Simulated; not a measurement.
# Se8Rb2Nd4Mn2, PBE: a self-consistent calculation at fixed positions

Program: an electronic-structure code (development build), plane waves with its own PAW datasets. The cell is a known structure type with other elements put in, then strained and with its atoms displaced. It was generated, and needn't be a real material.

## Input

Lengths are in Å, energies in eV and positions fractional. Keys for the starting density, mixing and convergence are left out.

```yaml
crystal:
  lattice:
    - [4.133708, 0.003421, 0.00317]
    - [2.060998, -7.080876, 0.007171]
    - [-0.01086, 0.01118, -14.165892]
  atoms:
    - { symbol: Se, position: [0.006956, 0.011613, 0.98334] }
    - { symbol: Se, position: [0.986135, 0.014672, 0.494256] }
    - { symbol: Rb, position: [0.082442, 0.788007, 0.753478] }
    - { symbol: Rb, position: [0.872433, 0.21625, 0.251927] }
    - { symbol: Nd, position: [0.37554, 0.241528, 0.924552] }
    - { symbol: Nd, position: [0.583671, 0.734404, 0.443716] }
    - { symbol: Nd, position: [0.631406, 0.757607, 0.054637] }
    - { symbol: Nd, position: [0.419927, 0.260838, 0.552907] }
    - { symbol: Se, position: [0.28985, 0.465099, 0.395294] }
    - { symbol: Se, position: [0.702836, 0.528179, 0.893447] }
    - { symbol: Se, position: [0.719733, 0.520739, 0.611771] }
    - { symbol: Se, position: [0.243686, 0.506543, 0.111337] }
    - { symbol: Se, position: [0.468834, 0.120927, 0.74102] }
    - { symbol: Se, position: [0.564653, 0.841638, 0.246113] }
    - { symbol: Mn, position: [0.840652, 0.352164, 0.753694] }
    - { symbol: Mn, position: [0.20429, 0.677853, 0.264466] }
kpoints:
  mp_grid: { grid: [5, 3, 2], shift: [0.5, 0.5, 0.5] }
magnetization:
  spin_polarized: false
scf:
  occupations: { method: fermi_dirac }
  lower_state_search: "off"
hamiltonian:
  pseudopotentials: { kind: paw }
  xc: pbe
basis:
  ecutwfc: 420
```

## Result

- Free energy: -87421.6011 eV per cell, -5463.8501 eV per atom (its zero depends on the PAW datasets)
- Energy extrapolated to zero smearing: -87420.3758 eV per cell
- Valence electrons: 232
- k-points at the start of the run: 15
- Spin: not polarised

Electrons near each atom are the smooth valence density's integral over a sphere (radii in Å: Se 1.40, Rb 1.40, Nd 1.40, Mn 1.40). The spheres may overlap, only waves up to 11 Å⁻¹ are summed, and the values aren't ionic charges.

| Atom | Electrons |
|---|---|
| Se 1 | 15.18 |
| Se 2 | 15.16 |
| Rb 3 | 7.49 |
| Rb 4 | 7.47 |
| Nd 5 | 11.64 |
| Nd 6 | 11.61 |
| Nd 7 | 11.60 |
| Nd 8 | 11.69 |
| Se 9 | 15.26 |
| Se 10 | 15.21 |
| Se 11 | 15.22 |
| Se 12 | 15.11 |
| Se 13 | 15.14 |
| Se 14 | 15.33 |
| Mn 15 | 14.47 |
| Mn 16 | 14.71 |

Long-wave Fourier components of the smooth valence density, as its integral over the cell times exp(-iG·r), in electrons:

| h k l | d, Å | Re | Im |
|---|---|---|---|
| 0 0 1 | 14.166 | -2.27 | 2.64 |
| 0 0 2 | 7.083 | 3.71 | 7.53 |
| 0 1 0 | 7.083 | -22.1 | 2.98 |
| 0 1 -1 | 6.339 | -41.0 | 2.59 |
| 0 1 1 | 6.331 | 46.3 | 5.94 |
| 0 1 -2 | 5.012 | 5.61 | -5.44 |
| 0 1 2 | 5.004 | 11.2 | -1.73 |
| 0 0 3 | 4.722 | -0.94 | 3.15 |
| 1 0 0 | 3.970 | -16.1 | 2.98 |
| 1 1 0 | 3.966 | 8.18 | -3.50 |
| 0 1 -3 | 3.932 | 3.87 | 0.46 |
| 0 1 3 | 3.926 | -1.80 | 6.26 |
| 1 0 -1 | 3.824 | 35.6 | -0.92 |
| 1 0 1 | 3.822 | -25.1 | 1.40 |

This state isn't known to be the ground state.
